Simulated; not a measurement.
# RbTbCl3, r2SCANh: a self-consistent calculation at fixed positions

Program: an electronic-structure code (development build), plane waves with its own PAW datasets. The cell is a known structure type with other elements put in, at an estimated volume. It was generated, and needn't be a real material.

## Input

Lengths are in Å, energies in eV and positions fractional. Keys for the starting density, mixing and convergence are left out.

```yaml
crystal:
  lattice:
    - [5.558075, 0.0, 0.0]
    - [0.0, 5.558075, 0.0]
    - [0.0, 0.0, 5.588909]
  atoms:
    - { symbol: Rb, position: [0.0, 0.0, 0.0] }
    - { symbol: Tb, position: [0.5, 0.5, 0.512], spin: 6.0 }
    - { symbol: Cl, position: [0.5, 0.5, 0.974] }
    - { symbol: Cl, position: [0.0, 0.5, 0.5] }
    - { symbol: Cl, position: [0.5, 0.0, 0.5] }
kpoints:
  mp_grid: { grid: [3, 3, 3], shift: [0, 0, 0] }
magnetization:
  spin_polarized: true
scf:
  occupations: { method: fermi_dirac, width: 0.023 }
hamiltonian:
  pseudopotentials: { kind: paw }
  xc: r2scanh
basis:
  ecutwfc: 500
```

## Result

- Free energy: -16494.9736 eV per cell, -3298.9947 eV per atom (its zero depends on the PAW datasets)
- Energy extrapolated to zero smearing: -16494.9734 eV per cell
- Valence electrons: 49
- k-points at the start of the run: 6
- Spin: collinear
- Total spin moment of the cell: about 5.6 μB

Electrons near each atom are the smooth valence density's integral over a sphere (radii in Å: Rb 1.40, Tb 1.40, Cl 1.28). The spheres may overlap, only waves up to 11 Å⁻¹ are summed, and the values aren't ionic charges. The spin moments are the program's own, from other spheres that don't overlap.

| Atom | Electrons | Spin moment, μB |
|---|---|---|
| Rb 1 | 7.42 | 0.00 |
| Tb 2 | 16.83 | 5.39 |
| Cl 3 | 6.27 | -0.01 |
| Cl 4 | 6.26 | -0.01 |
| Cl 5 | 6.26 | -0.01 |

Long-wave Fourier components of the smooth valence density, as its integral over the cell times exp(-iG·r), in electrons:

| h k l | d, Å | Re | Im |
|---|---|---|---|
| 0 0 1 | 5.589 | -15.0 | 2.18 |
| 0 1 0 | 5.558 | -14.9 | 0.00 |
| 1 0 0 | 5.558 | -14.9 | 0.00 |
| 0 1 1 | 3.941 | 14.5 | -1.85 |
| 0 1 -1 | 3.941 | 14.5 | 1.85 |
| 1 0 1 | 3.941 | 14.5 | -1.85 |
| 1 0 -1 | 3.941 | 14.5 | 1.85 |
| 1 1 0 | 3.930 | 14.4 | 0.00 |
| 1 -1 0 | 3.930 | 14.4 | 0.00 |
| 1 1 1 | 3.215 | 3.89 | 1.58 |
| 1 1 -1 | 3.215 | 3.89 | -1.58 |
| 1 -1 1 | 3.215 | 3.87 | 1.58 |
| 1 -1 -1 | 3.215 | 3.89 | -1.58 |
| 0 0 2 | 2.795 | 24.1 | -0.61 |

A later search on this cell and these settings reached a lower state, so the state above isn't the ground state. A hybrid can settle in a wrong state on a partly filled d or f shell, so these values are doubtful.
